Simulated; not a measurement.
# Ni2V, PBE: a self-consistent calculation at fixed positions

Program: an electronic-structure code (development build), plane waves with its own PAW datasets. The cell is a known structure type with other elements put in, at an estimated volume. It was generated, and needn't be a real material.

## Input

Lengths are in Å, energies in eV and positions fractional. Keys for the starting density, mixing and convergence are left out.

```yaml
crystal:
  lattice:
    - [0.0, 2.956256, 0.0]
    - [2.956256, 0.0, 0.0]
    - [1.478128, 1.478128, -4.865948]
  atoms:
    - { symbol: Ni, position: [0.3446, 0.3446, 0.3108], spin: 1.93, spin_axis: [0.0, 0.0, 1.0] }
    - { symbol: Ni, position: [0.6554, 0.6554, 0.6892], spin: 1.93, spin_axis: [0.86603, 0.0, -0.5] }
    - { symbol: V, position: [0.0, 0.0, 0.0] }
kpoints:
  mp_grid: { grid: [6, 6, 4], shift: [0.0, 0.0, 0.0] }
magnetization:
  noncollinear: true
  spin_orbit: false
scf:
  occupations: { method: fermi_dirac }
hamiltonian:
  pseudopotentials: { kind: paw }
  xc: pbe
basis:
  ecutwfc: 420
```

## Result

The moments were held by a constraint that the input above leaves out: spin_locking {"lock_directions": true}.

- Free energy: -14591.5472 eV per cell, -4863.8491 eV per atom (its zero depends on the PAW datasets)
- Energy extrapolated to zero smearing: -14591.4708 eV per cell
- Valence electrons: 49
- k-points at the start of the run: 47
- Spin: spinor wavefunctions, with every site's spin moment under 0.01 μB

Electrons near each atom are the smooth valence density's integral over a sphere (radii in Å: Ni 1.38, V 1.40). The spheres may overlap, only waves up to 11 Å⁻¹ are summed, and the values aren't ionic charges.

| Atom | Electrons |
|---|---|
| Ni 1 | 17.49 |
| Ni 2 | 17.49 |
| V 3 | 12.21 |

Long-wave Fourier components of the smooth valence density, as the integral over the cell of the density times exp(-iG·r), in electrons:

| h k l | d, Å | Re | Im |
|---|---|---|---|
| 0 0 1 | 4.866 | -1.19 | 0.00 |
| 0 1 0 | 2.829 | -6.91 | 0.00 |
| 0 1 1 | 2.829 | -6.91 | 0.00 |
| 1 0 0 | 2.829 | -6.91 | 0.00 |
| 1 0 1 | 2.829 | -6.91 | 0.00 |
| 0 0 2 | 2.433 | -10.6 | 0.00 |
| 0 1 2 | 2.185 | 28.1 | 0.00 |
| 0 1 -1 | 2.185 | 28.1 | 0.00 |
| 1 0 2 | 2.185 | 28.1 | 0.00 |
| 1 0 -1 | 2.185 | 28.1 | 0.00 |
| 1 1 1 | 2.090 | 27.6 | 0.00 |
| 1 -1 0 | 2.090 | 27.6 | 0.00 |
| 1 1 0 | 1.921 | -2.12 | 0.00 |
| 1 1 2 | 1.921 | -2.12 | 0.00 |
